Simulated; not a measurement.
# Ge8Li4Ca4, a composed functional: a self-consistent calculation at fixed positions

Program: an electronic-structure code (development build), plane waves with its own PAW datasets. The cell is strained, with displaced atoms. It was generated, and needn't be a real material.

## Input

Lengths are in Å, energies in eV and positions fractional. Keys for the starting density, mixing and convergence are left out.

```yaml
crystal:
  lattice:
    - [8.06857, -0.005803, -0.049384]
    - [-0.002826, 3.905901, 0.012867]
    - [-0.065907, 0.035261, 10.652444]
  atoms:
    - { symbol: Ge, position: [0.65349, 0.283389, 0.672154] }
    - { symbol: Ge, position: [0.852449, 0.704589, 0.174361] }
    - { symbol: Ge, position: [0.12931, 0.250982, 0.834084] }
    - { symbol: Ge, position: [0.352838, 0.793284, 0.324722] }
    - { symbol: Li, position: [0.979214, 0.312674, 0.612203] }
    - { symbol: Li, position: [0.483942, 0.75818, 0.12577] }
    - { symbol: Li, position: [0.497017, 0.26477, 0.852123] }
    - { symbol: Li, position: [0.990908, 0.741504, 0.393287] }
    - { symbol: Ge, position: [0.229138, 0.221751, 0.438762] }
    - { symbol: Ge, position: [0.299995, 0.749055, 0.948756] }
    - { symbol: Ge, position: [0.745147, 0.243942, 0.061458] }
    - { symbol: Ge, position: [0.813495, 0.701379, 0.558518] }
    - { symbol: Ca, position: [0.138772, 0.270828, 0.158401] }
    - { symbol: Ca, position: [0.350454, 0.749155, 0.64549] }
    - { symbol: Ca, position: [0.637573, 0.289719, 0.359667] }
    - { symbol: Ca, position: [0.860242, 0.788609, 0.863028] }
kpoints:
  mp_grid: { grid: [3, 5, 2], shift: [0.5, 0.5, 0.5] }
magnetization:
  spin_polarized: false
scf:
  occupations: { method: fermi_dirac, width: 0.0412 }
  lower_state_search: "off"
hamiltonian:
  pseudopotentials: { kind: paw }
  xc: { exchange: { rpw86: 0.51, b88: 0.49 }, correlation: vwn5 }
basis:
  ecutwfc: 420
```

## Result

- Free energy: -43056.3098 eV per cell, -2691.0194 eV per atom (its zero depends on the PAW datasets)
- Energy extrapolated to zero smearing: -43056.2950 eV per cell
- Valence electrons: 164
- k-points at the start of the run: 15
- Spin: not polarised

Electrons near each atom are the smooth valence density's integral over a sphere (radii in Å: Ge 1.40, Li 1.40, Ca 1.40). The spheres may overlap, only waves up to 11 Å⁻¹ are summed, and the values aren't ionic charges.

| Atom | Electrons |
|---|---|
| Ge 1 | 13.04 |
| Ge 2 | 13.15 |
| Ge 3 | 12.97 |
| Ge 4 | 13.15 |
| Li 5 | 3.09 |
| Li 6 | 2.84 |
| Li 7 | 2.83 |
| Li 8 | 2.88 |
| Ge 9 | 13.09 |
| Ge 10 | 12.94 |
| Ge 11 | 13.08 |
| Ge 12 | 13.11 |
| Ca 13 | 8.50 |
| Ca 14 | 8.44 |
| Ca 15 | 8.46 |
| Ca 16 | 8.51 |

Long-wave Fourier components of the smooth valence density, as its integral over the cell times exp(-iG·r), in electrons:

| h k l | d, Å | Re | Im |
|---|---|---|---|
| 0 0 1 | 10.652 | -0.42 | -1.71 |
| 1 0 0 | 8.068 | 4.30 | 0.79 |
| 1 0 -1 | 6.470 | 12.2 | 0.01 |
| 1 0 1 | 6.394 | 8.39 | 1.79 |
| 0 0 2 | 5.326 | 1.52 | 0.15 |
| 1 0 -2 | 4.470 | -36.5 | 2.91 |
| 1 0 2 | 4.420 | 40.5 | -2.86 |
| 2 0 0 | 4.034 | -46.8 | 12.0 |
| 0 1 0 | 3.906 | -5.59 | -0.68 |
| 2 0 -1 | 3.788 | -10.6 | -2.63 |
| 2 0 1 | 3.757 | 10.3 | 4.41 |
| 0 1 1 | 3.675 | 9.99 | -0.79 |
| 0 1 -1 | 3.659 | -5.56 | 2.28 |
| 0 0 3 | 3.551 | -0.58 | 2.17 |

This state isn't known to be the ground state.
